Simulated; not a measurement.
# SnMnF6, r2SCAN +U: a self-consistent calculation at fixed positions

Program: an electronic-structure code (development build), plane waves with its own PAW datasets. The cell is strained, with displaced atoms. It was generated, and needn't be a real material.

## Input

Lengths are in Å, energies in eV and positions fractional. Keys for the starting density, mixing and convergence are left out.

```yaml
crystal:
  lattice:
    - [2.676042, 4.690172, -0.047074]
    - [-2.538742, 4.610902, 0.011178]
    - [-0.096502, -3.118409, 4.568208]
  atoms:
    - { symbol: Sn, position: [0.060369, 0.017254, 0.011577] }
    - { symbol: Mn, position: [0.499038, 0.520899, 0.520052] }
    - { symbol: F, position: [0.471137, 0.769483, 0.293718] }
    - { symbol: F, position: [0.077665, 0.422976, 0.292442] }
    - { symbol: F, position: [0.858028, 0.979827, 0.245385] }
    - { symbol: F, position: [0.573298, 0.205004, 0.792581] }
    - { symbol: F, position: [0.969005, 0.525764, 0.717928] }
    - { symbol: F, position: [0.203306, 0.027487, 0.740108] }
kpoints:
  mp_grid: { grid: [4, 4, 4], shift: [0.5, 0.5, 0.0] }
magnetization:
  spin_polarized: true
scf:
  occupations: { method: fermi_dirac }
hamiltonian:
  pseudopotentials: { kind: paw }
  xc: r2scan
  hubbard: { projectors: atomic, sites: [{ species: Mn, l: d, u_eff: 6.42 }] }
basis:
  ecutwfc: 500
```

## Result

- Free energy: -14801.7471 eV per cell, -1850.2184 eV per atom (its zero depends on the PAW datasets)
- Energy extrapolated to zero smearing: -14801.7471 eV per cell
- Valence electrons: 71
- k-points at the start of the run: 32
- Spin: collinear
- Total spin moment of the cell: about 5.0 μB

Electrons near each atom are the smooth valence density's integral over a sphere (radii in Å: Sn 1.40, Mn 1.40, F 0.96). The spheres may overlap, only waves up to 11 Å⁻¹ are summed, and the values aren't ionic charges. The spin moments are the program's own, from other spheres that don't overlap.

| Atom | Electrons | Spin moment, μB |
|---|---|---|
| Sn 1 | 12.14 | 0.00 |
| Mn 2 | 13.54 | 4.33 |
| F 3 | 6.71 | 0.01 |
| F 4 | 6.75 | 0.00 |
| F 5 | 6.67 | 0.00 |
| F 6 | 6.67 | 0.00 |
| F 7 | 6.66 | 0.00 |
| F 8 | 6.69 | 0.01 |

Eigenvalues of the Hubbard occupation matrices (spin up; spin down):

- Mn 2 3d: 0.99 1.00 1.00 1.00 1.00; 0.01 0.02 0.02 0.05 0.08

Long-wave Fourier components of the smooth valence density, as its integral over the cell times exp(-iG·r), in electrons:

| h k l | d, Å | Re | Im |
|---|---|---|---|
| 0 0 1 | 4.555 | -5.00 | 0.86 |
| 1 1 -1 | 4.411 | 0.64 | 1.94 |
| 1 0 0 | 4.334 | 3.11 | -4.85 |
| 0 1 0 | 4.285 | 1.29 | -1.48 |
| 1 0 -1 | 3.861 | 14.9 | 1.62 |
| 1 1 0 | 3.831 | 12.7 | -6.85 |
| 0 1 -1 | 3.726 | 13.7 | -3.03 |
| 1 1 -2 | 2.763 | 21.9 | -0.17 |
| 0 1 1 | 2.739 | 27.2 | -5.88 |
| 1 0 1 | 2.714 | 16.6 | -3.40 |
| 2 1 -1 | 2.700 | -2.63 | -2.41 |
| 1 2 -1 | 2.630 | 1.62 | -2.94 |
| 1 -1 0 | 2.606 | 9.61 | 1.90 |
| 1 0 -2 | 2.375 | -7.41 | 1.60 |

This state isn't known to be the ground state.
